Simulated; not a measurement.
# O7SrNb2Li2, PBE: a self-consistent calculation at fixed positions

Program: an electronic-structure code (development build), plane waves with its own PAW datasets. The cell is a slab in vacuum. It was generated, and needn't be a real material.

## Input

Lengths are in Å, energies in eV and positions fractional. Keys for the starting density, mixing and convergence are left out.

```yaml
crystal:
  lattice:
    - [3.993846, 0.0, 0.0]
    - [1.863557, 10.75679, 0.0]
    - [0.0, 0.0, 19.66103562]
  atoms:
    - { symbol: O, position: [0.293911, 0.489463, 0.44818862] }
    - { symbol: O, position: [0.721692, 0.680555, 0.50571322] }
    - { symbol: Sr, position: [0.005626, 0.076032, 0.49031538] }
    - { symbol: O, position: [0.457355, 0.171292, 0.56767282] }
    - { symbol: Nb, position: [0.370781, 0.343119, 0.51343426], spin: 1.0 }
    - { symbol: Nb, position: [0.600201, 0.804963, 0.44897049], spin: -1.0 }
    - { symbol: Li, position: [0.242199, 0.630127, 0.53497561] }
    - { symbol: Li, position: [0.743983, 0.527915, 0.43627387] }
    - { symbol: O, position: [0.160381, 0.817796, 0.4444137] }
    - { symbol: O, position: [0.401335, 0.231499, 0.43232718] }
    - { symbol: O, position: [0.905205, 0.305347, 0.51035331] }
    - { symbol: O, position: [0.612599, 0.911395, 0.53367211] }
kpoints:
  mp_grid: { grid: [5, 2, 1], shift: [0.5, 0.0, 0.0] }
magnetization:
  spin_polarized: true
scf:
  occupations: { method: fermi_dirac }
hamiltonian:
  pseudopotentials: { kind: paw }
  xc: pbe
efield:
  axis: 3
  dipole_correction: true
  amplitude: 0.088
basis:
  ecutwfc: 420
```

## Result

- Free energy: -17034.1449 eV per cell, -1419.5121 eV per atom (its zero depends on the PAW datasets)
- Energy extrapolated to zero smearing: -17034.0832 eV per cell
- Valence electrons: 84
- k-points at the start of the run: 6
- Spin: collinear
- Total spin moment of the cell: about 0.0 μB

Electrons near each atom are the smooth valence density's integral over a sphere (radii in Å: O 0.95, Sr 1.40, Nb 1.40, Li 1.40). The spheres may overlap, only waves up to 11 Å⁻¹ are summed, and the values aren't ionic charges. The spin moments are the program's own, from other spheres that don't overlap.

| Atom | Electrons | Spin moment, μB |
|---|---|---|
| O 1 | 5.61 | 0.00 |
| O 2 | 5.76 | 0.00 |
| Sr 3 | 7.99 | 0.00 |
| O 4 | 5.49 | 0.16 |
| Nb 5 | 11.56 | -0.02 |
| Nb 6 | 12.46 | -0.04 |
| Li 7 | 2.61 | 0.00 |
| Li 8 | 2.97 | 0.00 |
| O 9 | 5.82 | 0.00 |
| O 10 | 5.52 | 0.05 |
| O 11 | 5.69 | 0.01 |
| O 12 | 5.49 | -0.01 |

Long-wave Fourier components of the smooth valence density, as its integral over the cell times exp(-iG·r), in electrons:

| h k l | d, Å | Re | Im |
|---|---|---|---|
| 0 0 1 | 19.661 | -80.0 | -6.09 |
| 0 1 0 | 10.757 | 1.61 | -3.98 |
| 0 0 2 | 9.831 | 68.9 | 10.8 |
| 0 1 1 | 9.437 | 3.44 | 5.20 |
| 0 1 -1 | 9.437 | -6.05 | 2.42 |
| 0 1 2 | 7.257 | -8.09 | -5.83 |
| 0 1 -2 | 7.257 | 9.09 | -0.90 |
| 0 0 3 | 6.554 | -53.1 | -13.2 |
| 0 1 3 | 5.597 | 11.5 | 5.80 |
| 0 1 -3 | 5.597 | -10.4 | -0.12 |
| 0 2 0 | 5.378 | -17.7 | 9.75 |
| 0 2 1 | 5.188 | 19.6 | -8.00 |
| 0 2 -1 | 5.188 | 13.6 | -11.0 |
| 0 0 4 | 4.915 | 35.7 | 12.9 |

This state isn't known to be the ground state.
